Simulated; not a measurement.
# Se4Gd2Ag2, PBE: a self-consistent calculation at fixed positions

Program: an electronic-structure code (development build), plane waves with its own PAW datasets. The cell matches entry 1509364 of the Crystallography Open Database, at 1.047 times its volume per atom.

## Input

Lengths are in Å, energies in eV and positions fractional. Keys for the starting density, mixing and convergence are left out.

```yaml
crystal:
  lattice:
    - [0.0, 8.134202, 0.0]
    - [8.134202, 0.0, 0.0]
    - [4.067101, 4.067101, -6.321524]
  atoms:
    - { symbol: Se, position: [0.77, 0.77, 0.46] }
    - { symbol: Se, position: [0.52, 0.02, 0.96] }
    - { symbol: Gd, position: [0.0, 0.0, 0.0] }
    - { symbol: Gd, position: [0.75, 0.25, 0.5] }
    - { symbol: Ag, position: [0.54, 0.54, 0.92] }
    - { symbol: Ag, position: [0.29, 0.79, 0.42] }
    - { symbol: Se, position: [0.23, 0.23, 0.54] }
    - { symbol: Se, position: [0.98, 0.48, 0.04] }
kpoints:
  mp_grid: { grid: [3, 3, 3], shift: [0.0, 0.0, 0.0] }
magnetization:
  spin_polarized: false
scf:
  occupations: { method: fermi_dirac }
  lower_state_search: "off"
hamiltonian:
  pseudopotentials: { kind: paw }
  xc: pbe
basis:
  ecutwfc: 420
```

## Result

- Free energy: -55708.4091 eV per cell, -6963.5511 eV per atom (its zero depends on the PAW datasets)
- Energy extrapolated to zero smearing: -55707.4675 eV per cell
- Valence electrons: 138
- k-points at the start of the run: 6
- Spin: not polarised

Electrons near each atom are the smooth valence density's integral over a sphere (radii in Å: Se 1.40, Gd 1.40, Ag 1.40). The spheres may overlap, only waves up to 11 Å⁻¹ are summed, and the values aren't ionic charges.

| Atom | Electrons |
|---|---|
| Se 1 | 14.80 |
| Se 2 | 14.80 |
| Gd 3 | 15.63 |
| Gd 4 | 15.63 |
| Ag 5 | 17.68 |
| Ag 6 | 17.68 |
| Se 7 | 14.77 |
| Se 8 | 14.77 |

Long-wave Fourier components of the smooth valence density, as its integral over the cell times exp(-iG·r), in electrons:

| h k l | d, Å | Re | Im |
|---|---|---|---|
| 0 1 0 | 6.841 | 6.78 | 1.79 |
| 0 1 1 | 6.841 | 6.78 | -1.79 |
| 1 0 0 | 6.841 | -1.79 | 6.78 |
| 1 0 1 | 6.841 | -1.79 | -6.78 |
| 1 1 0 | 4.254 | 2.12 | -14.8 |
| 1 1 2 | 4.254 | 2.12 | 14.8 |
| 1 -1 1 | 4.254 | 2.12 | 14.8 |
| 1 -1 -1 | 4.254 | 2.12 | -14.8 |
| 0 2 1 | 4.067 | 107 | 0.00 |
| 2 0 1 | 4.067 | 107 | 0.00 |
| 0 1 2 | 3.742 | -17.4 | -2.30 |
| 0 1 -1 | 3.742 | -17.4 | 2.30 |
| 1 0 2 | 3.742 | 2.30 | -17.4 |
| 1 0 -1 | 3.742 | 2.30 | 17.4 |

This state isn't known to be the ground state.
